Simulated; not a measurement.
# F2Eu2Ni2Se2, r2SCAN: a self-consistent calculation at fixed positions

Program: an electronic-structure code (development build), plane waves with its own PAW datasets. The cell is a known structure type with other elements put in, then strained and with its atoms displaced. It was generated, and needn't be a real material.

## Input

Lengths are in Å, energies in eV and positions fractional. Keys for the starting density, mixing and convergence are left out.

```yaml
crystal:
  lattice:
    - [4.034751, 0.085841, 0.021609]
    - [0.085841, 4.28651, -0.038132]
    - [0.046951, -0.082853, 8.651081]
  atoms:
    - { symbol: F, position: [0.28416, 0.752036, 0.504134] }
    - { symbol: F, position: [0.76725, 0.251934, 0.484214] }
    - { symbol: Eu, position: [0.226011, 0.204428, 0.183937] }
    - { symbol: Eu, position: [0.77542, 0.705483, 0.818251] }
    - { symbol: Ni, position: [0.257848, 0.731207, 0.004665] }
    - { symbol: Ni, position: [0.729888, 0.270032, 0.021705] }
    - { symbol: Se, position: [0.221769, 0.231633, 0.685118] }
    - { symbol: Se, position: [0.797844, 0.766763, 0.339776] }
kpoints:
  mp_grid: { grid: [5, 4, 2], shift: [0.0, 0.0, 0.0] }
magnetization:
  spin_polarized: false
scf:
  occupations: { method: fermi_dirac }
  lower_state_search: standard
hamiltonian:
  pseudopotentials: { kind: paw }
  xc: r2scan
basis:
  ecutwfc: 500
```

## Result

- Free energy: -41810.0591 eV per cell, -5226.2574 eV per atom (its zero depends on the PAW datasets)
- Energy extrapolated to zero smearing: -41809.9575 eV per cell
- Valence electrons: 116
- k-points at the start of the run: 22
- Spin: not polarised

Electrons near each atom are the smooth valence density's integral over a sphere (radii in Å: F 0.96, Eu 1.40, Ni 1.38, Se 1.40). The spheres may overlap, only waves up to 11 Å⁻¹ are summed, and the values aren't ionic charges.

| Atom | Electrons |
|---|---|
| F 1 | 6.62 |
| F 2 | 6.61 |
| Eu 3 | 14.90 |
| Eu 4 | 14.78 |
| Ni 5 | 17.63 |
| Ni 6 | 17.66 |
| Se 7 | 14.75 |
| Se 8 | 14.67 |

Long-wave Fourier components of the smooth valence density, as its integral over the cell times exp(-iG·r), in electrons:

| h k l | d, Å | Re | Im |
|---|---|---|---|
| 0 0 1 | 8.650 | 19.5 | -2.33 |
| 0 0 2 | 4.325 | 12.0 | -1.76 |
| 0 1 0 | 4.283 | -0.86 | -0.01 |
| 1 0 0 | 4.032 | 6.36 | -0.48 |
| 0 1 -1 | 3.867 | -4.20 | 4.00 |
| 0 1 1 | 3.810 | -5.54 | -6.76 |
| 1 0 1 | 3.671 | -0.17 | -2.41 |
| 1 0 -1 | 3.639 | -6.30 | -0.78 |
| 0 1 -2 | 3.072 | 28.5 | 7.07 |
| 0 1 2 | 3.015 | -37.7 | 0.17 |
| 1 1 0 | 2.998 | -0.26 | -5.00 |
| 1 0 2 | 2.966 | -37.1 | 4.76 |
| 1 0 -2 | 2.933 | 21.5 | 0.20 |
| 0 0 3 | 2.883 | 17.8 | -12.2 |

This state isn't known to be the ground state.
